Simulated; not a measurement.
# I4Tl2Ag2, PBE with spin-orbit coupling: a self-consistent calculation at fixed positions

Program: an electronic-structure code (development build), plane waves with its own PAW datasets. The cell is strained, with displaced atoms. It was generated, and needn't be a real material.

## Input

Lengths are in Å, energies in eV and positions fractional. Keys for the starting density, mixing and convergence are left out.

```yaml
crystal:
  lattice:
    - [-4.249, 4.251474, 3.910231]
    - [4.271872, -4.25618, 3.940258]
    - [4.273005, 4.280185, -3.915354]
  atoms:
    - { symbol: I, position: [0.703236, 0.192312, 0.876432] }
    - { symbol: I, position: [0.199277, 0.316743, 0.492656] }
    - { symbol: I, position: [0.334972, 0.821551, 0.141397] }
    - { symbol: I, position: [0.840502, 0.645515, 0.503077] }
    - { symbol: Tl, position: [0.258212, 0.276502, 0.02169] }
    - { symbol: Tl, position: [0.786192, 0.760274, 0.008692] }
    - { symbol: Ag, position: [0.264955, 0.73947, 0.497587] }
    - { symbol: Ag, position: [0.743711, 0.228305, 0.505997] }
kpoints:
  mp_grid: { grid: [3, 3, 3], shift: [0.5, 0.5, 0.0] }
magnetization:
  noncollinear: true
  spin_orbit: true
scf:
  occupations: { method: fermi_dirac, width: 0.1047 }
hamiltonian:
  pseudopotentials: { kind: paw_fr }
  xc: pbe
basis:
  ecutwfc: 420
```

## Result

- Free energy: -68212.7226 eV per cell, -8526.5903 eV per atom (its zero depends on the PAW datasets)
- Energy extrapolated to zero smearing: -68212.7222 eV per cell
- Valence electrons: 132
- k-points at the start of the run: 14
- Spin: spinor wavefunctions, with every site's spin moment under 0.01 μB

Electrons near each atom are the smooth valence density's integral over a sphere (radii in Å: I 1.40, Tl 1.40, Ag 1.40). The spheres may overlap, only waves up to 11 Å⁻¹ are summed, and the values aren't ionic charges.

| Atom | Electrons |
|---|---|
| I 1 | 15.07 |
| I 2 | 15.07 |
| I 3 | 15.08 |
| I 4 | 15.09 |
| Tl 5 | 11.12 |
| Tl 6 | 11.10 |
| Ag 7 | 17.91 |
| Ag 8 | 17.95 |

Long-wave Fourier components of the smooth valence density, as its integral over the cell times exp(-iG·r), in electrons:

| h k l | d, Å | Re | Im |
|---|---|---|---|
| 0 0 1 | 6.054 | -22.2 | -3.16 |
| 1 -1 0 | 6.020 | -25.8 | 2.13 |
| 0 1 0 | 5.798 | -3.23 | -2.05 |
| 0 1 -1 | 5.780 | 1.34 | 1.26 |
| 1 0 0 | 5.773 | 0.38 | -0.35 |
| 1 0 -1 | 5.764 | 6.13 | 0.68 |
| 1 -1 -1 | 4.272 | 16.3 | 1.89 |
| 1 -1 1 | 4.266 | 18.1 | -1.05 |
| 1 1 -1 | 3.925 | 2.62 | -2.88 |
| 0 1 1 | 3.448 | 30.4 | -0.40 |
| 1 0 1 | 3.441 | -29.5 | 4.67 |
| 0 1 -2 | 3.437 | -31.2 | -2.31 |
| 1 -2 0 | 3.437 | -32.8 | 8.01 |
| 1 0 -2 | 3.435 | 28.9 | -1.28 |

This state isn't known to be the ground state.
